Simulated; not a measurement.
# Ag2Hg2As2S6, r2SCAN: a self-consistent calculation at fixed positions

Program: an electronic-structure code (development build), plane waves with its own PAW datasets. The cell is disordered. It was generated, and needn't be a real material.

## Input

Lengths are in Å, energies in eV and positions fractional. Keys for the starting density, mixing and convergence are left out.

```yaml
crystal:
  lattice:
    - [6.943397, -0.362213, -0.326834]
    - [-0.30092, 6.004813, 0.74713]
    - [0.412166, 0.994848, 6.951943]
  atoms:
    - { symbol: Ag, position: [0.907312, 0.250275, 0.932581] }
    - { symbol: Ag, position: [0.167991, 0.83096, 0.114757] }
    - { symbol: Hg, position: [0.326978, 0.368853, 0.086012] }
    - { symbol: Hg, position: [0.925946, 0.596703, 0.50869] }
    - { symbol: As, position: [0.671078, 0.715373, 0.073272] }
    - { symbol: As, position: [0.762668, 0.945805, 0.662699] }
    - { symbol: S, position: [0.273706, 0.372787, 0.56505] }
    - { symbol: S, position: [0.607386, 0.322767, 0.392017] }
    - { symbol: S, position: [0.994605, 0.218201, 0.350222] }
    - { symbol: S, position: [0.167012, 0.91319, 0.67741] }
    - { symbol: S, position: [0.456024, 0.886416, 0.417329] }
    - { symbol: S, position: [0.480424, 0.114181, 0.841381] }
kpoints:
  mp_grid: { grid: [3, 3, 3], shift: [0.0, 0.5, 0.0] }
magnetization:
  spin_polarized: false
scf:
  occupations: { method: fermi_dirac }
  lower_state_search: "off"
hamiltonian:
  pseudopotentials: { kind: paw }
  xc: r2scan
basis:
  ecutwfc: 500
```

## Result

- Free energy: -58019.2206 eV per cell, -4834.9351 eV per atom (its zero depends on the PAW datasets)
- Energy extrapolated to zero smearing: -58019.1115 eV per cell
- Valence electrons: 144
- k-points at the start of the run: 14
- Spin: not polarised

Electrons near each atom are the smooth valence density's integral over a sphere (radii in Å: Ag 1.40, Hg 1.40, As 1.40, S 1.32). The spheres may overlap, only waves up to 11 Å⁻¹ are summed, and the values aren't ionic charges.

| Atom | Electrons |
|---|---|
| Ag 1 | 17.78 |
| Ag 2 | 17.78 |
| Hg 3 | 18.45 |
| Hg 4 | 18.47 |
| As 5 | 13.57 |
| As 6 | 13.59 |
| S 7 | 4.93 |
| S 8 | 4.99 |
| S 9 | 5.03 |
| S 10 | 4.97 |
| S 11 | 4.93 |
| S 12 | 5.02 |

Long-wave Fourier components of the smooth valence density, as the integral over the cell of the density times exp(-iG·r), in electrons:

| h k l | d, Å | Re | Im |
|---|---|---|---|
| 1 0 0 | 6.917 | 18.3 | 4.01 |
| 0 0 1 | 6.791 | 15.9 | -6.03 |
| 0 1 0 | 5.815 | -1.53 | 2.45 |
| 0 1 1 | 5.128 | 10.4 | 3.28 |
| 1 0 1 | 4.929 | -27.7 | -7.56 |
| 1 0 -1 | 4.766 | 11.6 | -21.9 |
| 1 -1 0 | 4.719 | 4.35 | 1.31 |
| 1 -1 -1 | 4.271 | 25.6 | 20.1 |
| 1 1 0 | 4.224 | -8.83 | 5.81 |
| 1 1 1 | 3.982 | 15.1 | -16.5 |
| 0 1 -1 | 3.938 | -5.81 | -24.1 |
| 1 -1 1 | 3.572 | 0.45 | 6.47 |
| 2 0 0 | 3.458 | -12.8 | 13.8 |
| 0 0 2 | 3.395 | 32.6 | -28.2 |

This state isn't known to be the ground state.
